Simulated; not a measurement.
# OLi2Na4, a composed functional: a self-consistent calculation at fixed positions

Program: an electronic-structure code (development build), plane waves with its own PAW datasets. The cell is a known structure type with other elements put in, at an estimated volume. It was generated, and needn't be a real material.

## Input

Lengths are in Å, energies in eV and positions fractional. Keys for the starting density, mixing and convergence are left out.

```yaml
crystal:
  lattice:
    - [0.0, 4.116284, 0.0]
    - [4.116284, 0.0, 0.0]
    - [2.058142, 2.058142, -6.786724]
  atoms:
    - { symbol: O, position: [0.0, 0.0, 0.0] }
    - { symbol: Li, position: [0.3481, 0.3481, 0.3038] }
    - { symbol: Li, position: [0.6519, 0.6519, 0.6962] }
    - { symbol: Na, position: [0.1519, 0.1519, 0.6962] }
    - { symbol: Na, position: [0.8481, 0.8481, 0.3038] }
    - { symbol: Na, position: [0.5, 0.0, 0.0] }
    - { symbol: Na, position: [0.0, 0.5, 0.0] }
kpoints:
  mp_grid: { grid: [5, 5, 3], shift: [0.0, 0.0, 0.0] }
magnetization:
  spin_polarized: false
scf:
  occupations: { method: fermi_dirac }
  lower_state_search: "off"
hamiltonian:
  pseudopotentials: { kind: paw }
  xc: { exchange: { pbe: 0.13, rpw86: 0.87 }, correlation: pbesol }
basis:
  ecutwfc: 420
```

## Result

- Free energy: -6968.2534 eV per cell, -995.4648 eV per atom (its zero depends on the PAW datasets)
- Energy extrapolated to zero smearing: -6968.2003 eV per cell
- Valence electrons: 48
- k-points at the start of the run: 24
- Spin: not polarised

Electrons near each atom are the smooth valence density's integral over a sphere (radii in Å: O 0.95, Li 1.40, Na 1.40). The spheres may overlap, only waves up to 11 Å⁻¹ are summed, and the values aren't ionic charges.

| Atom | Electrons |
|---|---|
| O 1 | 5.72 |
| Li 2 | 2.54 |
| Li 3 | 2.54 |
| Na 4 | 8.60 |
| Na 5 | 8.60 |
| Na 6 | 8.84 |
| Na 7 | 8.84 |

Long-wave Fourier components of the smooth valence density, as its integral over the cell times exp(-iG·r), in electrons:

| h k l | d, Å | Re | Im |
|---|---|---|---|
| 0 0 1 | 6.787 | 15.1 | 0.00 |
| 0 1 0 | 3.939 | 11.4 | 0.00 |
| 0 1 1 | 3.939 | 11.4 | 0.00 |
| 1 0 0 | 3.939 | 11.4 | 0.00 |
| 1 0 1 | 3.939 | 11.4 | 0.00 |
| 0 0 2 | 3.393 | 5.31 | 0.00 |
| 0 1 2 | 3.045 | -4.68 | 0.00 |
| 0 1 -1 | 3.045 | -4.68 | 0.00 |
| 1 0 2 | 3.045 | -4.68 | 0.00 |
| 1 0 -1 | 3.045 | -4.68 | 0.00 |
| 1 1 1 | 2.911 | 8.03 | 0.00 |
| 1 -1 0 | 2.911 | 8.02 | 0.00 |
| 1 1 0 | 2.675 | -13.6 | 0.00 |
| 1 1 2 | 2.675 | -13.6 | 0.00 |

This state isn't known to be the ground state.
